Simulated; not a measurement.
# Rb3Cl6Sc, r2SCAN: a self-consistent calculation at fixed positions

Program: an electronic-structure code (development build), plane waves with its own PAW datasets. The cell is a known structure type with other elements put in, at an estimated volume, with no exact symmetry. It was generated, and needn't be a real material.

## Input

Lengths are in Å, energies in eV and positions fractional. Keys for the starting density, mixing and convergence are left out.

```yaml
crystal:
  lattice:
    - [0.10303209, 5.32878432, 5.20271472]
    - [5.25848175, 0.13223616, 5.17350965]
    - [5.31035908, 5.35145758, 0.08035884]
  atoms:
    - { symbol: Rb, position: [0.232111, 0.253005, 0.269532] }
    - { symbol: Rb, position: [0.741239, 0.746121, 0.753123] }
    - { symbol: Rb, position: [0.492261, 0.487488, 0.516321] }
    - { symbol: Cl, position: [0.220852, 0.777198, 0.774562] }
    - { symbol: Cl, position: [0.775059, 0.21664, 0.756538] }
    - { symbol: Cl, position: [0.76801, 0.215944, 0.23413] }
    - { symbol: Cl, position: [0.215208, 0.776671, 0.231489] }
    - { symbol: Cl, position: [0.757063, 0.781621, 0.242744] }
    - { symbol: Cl, position: [0.2454, 0.204659, 0.774386] }
    - { symbol: Sc, position: [0.973803, 0.992248, 0.017849] }
kpoints:
  mp_grid: { grid: [3, 3, 3], shift: [0.5, 0.5, 0.5] }
magnetization:
  spin_polarized: false
scf:
  occupations: { method: fermi_dirac }
  lower_state_search: "off"
hamiltonian:
  pseudopotentials: { kind: paw }
  xc: r2scan
basis:
  ecutwfc: 500
```

## Result

- Free energy: -18497.7749 eV per cell, -1849.7775 eV per atom (its zero depends on the PAW datasets)
- Energy extrapolated to zero smearing: -18497.7749 eV per cell
- Valence electrons: 80
- k-points at the start of the run: 14
- Spin: not polarised

Electrons near each atom are the smooth valence density's integral over a sphere (radii in Å: Rb 1.40, Cl 1.28, Sc 1.40). The spheres may overlap, only waves up to 11 Å⁻¹ are summed, and the values aren't ionic charges.

| Atom | Electrons |
|---|---|
| Rb 1 | 7.43 |
| Rb 2 | 7.43 |
| Rb 3 | 7.62 |
| Cl 4 | 6.31 |
| Cl 5 | 6.31 |
| Cl 6 | 6.33 |
| Cl 7 | 6.30 |
| Cl 8 | 6.37 |
| Cl 9 | 6.31 |
| Sc 10 | 9.99 |

Long-wave Fourier components of the smooth valence density, as its integral over the cell times exp(-iG·r), in electrons:

| h k l | d, Å | Re | Im |
|---|---|---|---|
| 1 1 1 | 6.145 | 7.74 | 0.80 |
| 0 0 1 | 6.020 | 4.89 | -0.23 |
| 1 0 0 | 5.988 | 6.72 | 1.19 |
| 0 1 0 | 5.943 | 9.09 | 0.08 |
| 1 0 1 | 5.271 | 13.9 | -1.45 |
| 0 1 1 | 5.231 | 14.0 | 0.81 |
| 1 1 0 | 5.147 | 13.7 | 2.39 |
| 1 1 2 | 3.769 | 14.5 | -2.93 |
| 2 1 1 | 3.722 | 14.1 | 3.12 |
| 1 2 1 | 3.686 | 15.0 | 2.17 |
| 1 -1 0 | 3.660 | 14.6 | 0.88 |
| 1 0 -1 | 3.652 | 13.6 | 3.35 |
| 0 1 -1 | 3.645 | 14.3 | 2.63 |
| 2 1 2 | 3.217 | 0.81 | 0.67 |

This state isn't known to be the ground state.
